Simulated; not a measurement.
# Rh2P2Ag2, a composed functional: a self-consistent calculation at fixed positions

Program: an electronic-structure code (development build), plane waves with its own PAW datasets. The cell is a known structure type with other elements put in, at an estimated volume. It was generated, and needn't be a real material.

## Input

Lengths are in Å, energies in eV and positions fractional. Keys for the starting density, mixing and convergence are left out.

```yaml
crystal:
  lattice:
    - [1.961082, 3.396693, 0.0]
    - [-1.961082, 3.396693, 0.0]
    - [0.0, 0.0, 7.701258]
  atoms:
    - { symbol: Rh, position: [0.0, 0.0, 0.0] }
    - { symbol: Rh, position: [0.0, 0.0, 0.5] }
    - { symbol: P, position: [0.3333, 0.3334, 0.25] }
    - { symbol: P, position: [0.6666, 0.6667, 0.75] }
    - { symbol: Ag, position: [0.3333, 0.3334, 0.75] }
    - { symbol: Ag, position: [0.6666, 0.6667, 0.25] }
kpoints:
  mp_grid: { grid: [3, 3, 1], shift: [0, 0, 0] }
magnetization:
  spin_polarized: false
scf:
  occupations: { method: fermi_dirac }
hamiltonian:
  pseudopotentials: { kind: paw }
  xc: { exchange: pbe, correlation: pbe, exx: { coeff: 0.188 } }
basis:
  ecutwfc: 420
```

## Result

The hybrid ran on the mesh above. Its free energy and density were then corrected to a 5×5×3 mesh, by adding the change that a PBE run showed between the two meshes.

- Free energy: -29501.2050 eV per cell, -4916.8675 eV per atom (its zero depends on the PAW datasets)
- Valence electrons: 82
- k-points at the start of the run: 4
- Spin: not polarised

Electrons near each atom are the smooth valence density's integral over a sphere (radii in Å: Rh 1.40, P 1.39, Ag 1.40). The spheres may overlap, only waves up to 11 Å⁻¹ are summed, and the values aren't ionic charges.

| Atom | Electrons |
|---|---|
| Rh 1 | 15.91 |
| Rh 2 | 15.91 |
| P 3 | 4.80 |
| P 4 | 4.80 |
| Ag 5 | 18.56 |
| Ag 6 | 18.56 |

Long-wave Fourier components of the smooth valence density, as its integral over the cell times exp(-iG·r), in electrons:

| h k l | d, Å | Re | Im |
|---|---|---|---|
| 0 0 2 | 3.851 | -8.87 | 0.00 |
| 1 0 0 | 3.397 | 7.70 | -0.01 |
| 0 1 0 | 3.397 | 7.70 | 0.01 |
| 1 1 0 | 3.397 | 7.68 | 0.00 |
| 1 0 1 | 3.108 | 19.2 | 0.01 |
| 1 0 -1 | 3.108 | -19.2 | -0.01 |
| 0 1 1 | 3.108 | 19.2 | -0.01 |
| 0 1 -1 | 3.108 | -19.2 | 0.01 |
| 1 1 1 | 3.108 | -19.2 | 0.00 |
| 1 1 -1 | 3.108 | 19.2 | 0.00 |
| 1 0 2 | 2.547 | 30.4 | 0.00 |
| 1 0 -2 | 2.547 | 30.4 | 0.00 |
| 0 1 2 | 2.547 | 30.4 | 0.00 |
| 0 1 -2 | 2.547 | 30.4 | 0.00 |

This state isn't known to be the ground state.
